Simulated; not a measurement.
# La2Ni2O2Ge2, a composed functional +U: a self-consistent calculation at fixed positions

Program: an electronic-structure code (development build), plane waves with its own PAW datasets. The cell is a known structure type with other elements put in, at an estimated volume. It was generated, and needn't be a real material.

## Input

Lengths are in Å, energies in eV and positions fractional. Keys for the starting density, mixing and convergence are left out.

```yaml
crystal:
  lattice:
    - [4.045291, 0.0, 0.0]
    - [0.0, 4.045291, 0.0]
    - [0.0, 0.0, 8.09838]
  atoms:
    - { symbol: La, position: [0.25, 0.25, 0.1531] }
    - { symbol: La, position: [0.75, 0.75, 0.8469] }
    - { symbol: Ni, position: [0.75, 0.25, 0.5] }
    - { symbol: Ni, position: [0.25, 0.75, 0.5] }
    - { symbol: O, position: [0.75, 0.25, 0.0] }
    - { symbol: O, position: [0.25, 0.75, 0.0] }
    - { symbol: Ge, position: [0.25, 0.25, 0.626] }
    - { symbol: Ge, position: [0.75, 0.75, 0.374] }
kpoints:
  mp_grid: { grid: [5, 5, 3], shift: [0.0, 0.0, 0.5] }
magnetization:
  spin_polarized: false
scf:
  occupations: { method: fermi_dirac }
  lower_state_search: "off"
hamiltonian:
  pseudopotentials: { kind: paw }
  xc: { exchange: slater, correlation: lyp }
  hubbard: { projectors: atomic, sites: [{ species: Ni, l: d, u_eff: 1.84 }] }
basis:
  ecutwfc: 420
```

## Result

- Free energy: -32962.9061 eV per cell, -4120.3633 eV per atom (its zero depends on the PAW datasets)
- Energy extrapolated to zero smearing: -32962.8507 eV per cell
- Valence electrons: 98
- k-points at the start of the run: 12
- Spin: not polarised

Electrons near each atom are the smooth valence density's integral over a sphere (radii in Å: La 1.40, Ni 1.38, O 0.95, Ge 1.40). The spheres may overlap, only waves up to 11 Å⁻¹ are summed, and the values aren't ionic charges.

| Atom | Electrons |
|---|---|
| La 1 | 8.28 |
| La 2 | 8.28 |
| Ni 3 | 18.00 |
| Ni 4 | 18.00 |
| O 5 | 5.65 |
| O 6 | 5.65 |
| Ge 7 | 13.35 |
| Ge 8 | 13.35 |

Eigenvalues of the Hubbard occupation matrices (for one spin):

- Ni 3 3d: 0.91 0.92 0.93 0.93 0.93
- Ni 4 3d: 0.91 0.92 0.93 0.93 0.93

Long-wave Fourier components of the smooth valence density, as its integral over the cell times exp(-iG·r), in electrons:

| h k l | d, Å | Re | Im |
|---|---|---|---|
| 0 0 1 | 8.098 | -30.7 | 0.00 |
| 0 0 2 | 4.049 | 36.6 | 0.00 |
| 0 1 1 | 3.619 | 6.46 | 0.00 |
| 0 1 -1 | 3.619 | -6.46 | 0.00 |
| 1 0 1 | 3.619 | 6.46 | 0.00 |
| 1 0 -1 | 3.619 | -6.46 | 0.00 |
| 0 1 2 | 2.862 | -25.8 | 0.00 |
| 0 1 -2 | 2.862 | 25.8 | 0.00 |
| 1 0 2 | 2.862 | -25.8 | 0.00 |
| 1 0 -2 | 2.862 | 25.8 | 0.00 |
| 1 1 0 | 2.861 | 9.16 | 0.00 |
| 1 -1 0 | 2.861 | -9.16 | 0.00 |
| 0 0 3 | 2.700 | -10.6 | 0.00 |
| 1 1 1 | 2.697 | -8.50 | 0.00 |

This state isn't known to be the ground state.
